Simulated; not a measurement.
# GeSrP2O8, RPBE: a self-consistent calculation at fixed positions

Program: an electronic-structure code (development build), plane waves with its own PAW datasets. The cell is strained, with displaced atoms. It was generated, and needn't be a real material.

## Input

Lengths are in Å, energies in eV and positions fractional. Keys for the starting density, mixing and convergence are left out.

```yaml
crystal:
  lattice:
    - [3.88104, 2.393379, 0.067335]
    - [3.9365, -2.479422, -0.011795]
    - [0.466138, -0.120176, -6.924099]
  atoms:
    - { symbol: Ge, position: [0.995781, 0.99943, 0.005683] }
    - { symbol: Sr, position: [0.011798, 0.989576, 0.500556] }
    - { symbol: P, position: [0.384889, 0.363483, 0.788723] }
    - { symbol: P, position: [0.644771, 0.620521, 0.206212] }
    - { symbol: O, position: [0.231318, 0.242898, 0.948736] }
    - { symbol: O, position: [0.780263, 0.765405, 0.052131] }
    - { symbol: O, position: [0.325856, 0.285726, 0.604173] }
    - { symbol: O, position: [0.68885, 0.684887, 0.394843] }
    - { symbol: O, position: [0.722892, 0.236344, 0.811437] }
    - { symbol: O, position: [0.761319, 0.268584, 0.181891] }
    - { symbol: O, position: [0.26817, 0.781258, 0.177004] }
    - { symbol: O, position: [0.238267, 0.718936, 0.827088] }
kpoints:
  mp_grid: { grid: [5, 4, 3], shift: [0.5, 0.5, 0.5] }
magnetization:
  spin_polarized: false
scf:
  occupations: { method: fermi_dirac }
  lower_state_search: "off"
hamiltonian:
  pseudopotentials: { kind: paw }
  xc: rpbe
basis:
  ecutwfc: 420
```

## Result

- Free energy: -13926.6580 eV per cell, -1160.5548 eV per atom (its zero depends on the PAW datasets)
- Energy extrapolated to zero smearing: -13926.6580 eV per cell
- Valence electrons: 82
- k-points at the start of the run: 30
- Spin: not polarised

Electrons near each atom are the smooth valence density's integral over a sphere (radii in Å: Ge 1.40, Sr 1.40, P 1.39, O 0.95). The spheres may overlap, only waves up to 11 Å⁻¹ are summed, and the values aren't ionic charges.

| Atom | Electrons |
|---|---|
| Ge 1 | 15.82 |
| Sr 2 | 8.05 |
| P 3 | 11.69 |
| P 4 | 11.05 |
| O 5 | 6.05 |
| O 6 | 6.11 |
| O 7 | 6.05 |
| O 8 | 6.07 |
| O 9 | 6.21 |
| O 10 | 6.10 |
| O 11 | 6.13 |
| O 12 | 6.06 |

Long-wave Fourier components of the smooth valence density, as its integral over the cell times exp(-iG·r), in electrons:

| h k l | d, Å | Re | Im |
|---|---|---|---|
| 0 0 1 | 6.924 | 17.9 | -0.38 |
| 0 1 0 | 4.169 | 11.0 | -0.20 |
| 1 0 0 | 4.094 | 10.1 | 0.14 |
| 1 1 0 | 3.901 | 18.5 | 0.71 |
| 0 1 1 | 3.671 | 19.3 | -0.15 |
| 1 0 1 | 3.530 | 20.0 | -1.32 |
| 1 0 -1 | 3.519 | -3.05 | 1.23 |
| 1 1 1 | 3.489 | -2.49 | 0.79 |
| 0 1 -1 | 3.481 | -4.90 | 0.98 |
| 0 0 2 | 3.462 | 9.84 | -1.00 |
| 1 1 -1 | 3.316 | 20.5 | 1.48 |
| 0 1 2 | 2.746 | 12.2 | -1.05 |
| 1 1 2 | 2.670 | -3.17 | -0.05 |
| 1 0 2 | 2.648 | 13.5 | -1.69 |

This state isn't known to be the ground state.
